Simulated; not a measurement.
# HO8P2Cs, revPBE: a self-consistent calculation at fixed positions

Program: an electronic-structure code (development build), plane waves with its own PAW datasets. The cell is a known structure type with other elements put in, then strained and with its atoms displaced. It was generated, and needn't be a real material.

## Input

Lengths are in Å, energies in eV and positions fractional. Keys for the starting density, mixing and convergence are left out.

```yaml
crystal:
  lattice:
    - [4.299253, 2.615741, 0.007514]
    - [4.289433, -2.599436, 0.024865]
    - [0.456658, 0.030211, -8.727026]
  atoms:
    - { symbol: H, position: [0.997254, 0.986845, 0.524653] }
    - { symbol: O, position: [0.791834, 0.825552, 0.578361] }
    - { symbol: O, position: [0.20345, 0.221546, 0.407915] }
    - { symbol: O, position: [0.663197, 0.68604, 0.848998] }
    - { symbol: O, position: [0.311681, 0.323292, 0.133478] }
    - { symbol: O, position: [0.31476, 0.764207, 0.652697] }
    - { symbol: O, position: [0.203979, 0.681195, 0.346995] }
    - { symbol: O, position: [0.723147, 0.192848, 0.36291] }
    - { symbol: O, position: [0.765078, 0.308621, 0.656289] }
    - { symbol: P, position: [0.638168, 0.66374, 0.685337] }
    - { symbol: P, position: [0.3596, 0.368071, 0.303013] }
    - { symbol: Cs, position: [0.029531, 0.984323, 0.001457] }
kpoints:
  mp_grid: { grid: [4, 4, 2], shift: [0.5, 0.5, 0.0] }
magnetization:
  spin_polarized: false
scf:
  occupations: { method: fermi_dirac }
  lower_state_search: "off"
hamiltonian:
  pseudopotentials: { kind: paw }
  xc: revpbe
basis:
  ecutwfc: 420
```

## Result

- Free energy: -11751.0152 eV per cell, -979.2513 eV per atom (its zero depends on the PAW datasets)
- Energy extrapolated to zero smearing: -11750.7811 eV per cell
- Valence electrons: 68
- k-points at the start of the run: 16
- Spin: not polarised

Electrons near each atom are the smooth valence density's integral over a sphere (radii in Å: H 0.66, O 0.95, P 1.39, Cs 1.40). The spheres may overlap, only waves up to 11 Å⁻¹ are summed, and the values aren't ionic charges.

| Atom | Electrons |
|---|---|
| H 1 | 0.28 |
| O 2 | 5.65 |
| O 3 | 5.65 |
| O 4 | 5.87 |
| O 5 | 5.75 |
| O 6 | 5.76 |
| O 7 | 5.82 |
| O 8 | 5.48 |
| O 9 | 5.59 |
| P 10 | 9.68 |
| P 11 | 9.31 |
| Cs 12 | 6.71 |

Long-wave Fourier components of the smooth valence density, as its integral over the cell times exp(-iG·r), in electrons:

| h k l | d, Å | Re | Im |
|---|---|---|---|
| 0 0 1 | 8.729 | -12.7 | 0.35 |
| 1 0 0 | 4.463 | -0.65 | -0.87 |
| 0 1 0 | 4.449 | -0.39 | 0.82 |
| 0 0 2 | 4.364 | -1.96 | -0.05 |
| 1 1 0 | 4.289 | 6.98 | 1.85 |
| 1 0 1 | 4.024 | -15.7 | -5.11 |
| 0 1 1 | 3.996 | -15.3 | 0.55 |
| 0 1 -1 | 3.933 | 16.1 | -0.20 |
| 1 1 1 | 3.926 | 13.7 | -0.74 |
| 1 0 -1 | 3.925 | 16.6 | 0.30 |
| 1 1 -1 | 3.778 | -18.5 | -3.58 |
| 1 0 2 | 3.170 | 8.80 | 1.34 |
| 0 1 2 | 3.146 | 10.0 | -0.98 |
| 1 1 2 | 3.136 | -2.54 | 0.55 |

This state isn't known to be the ground state.
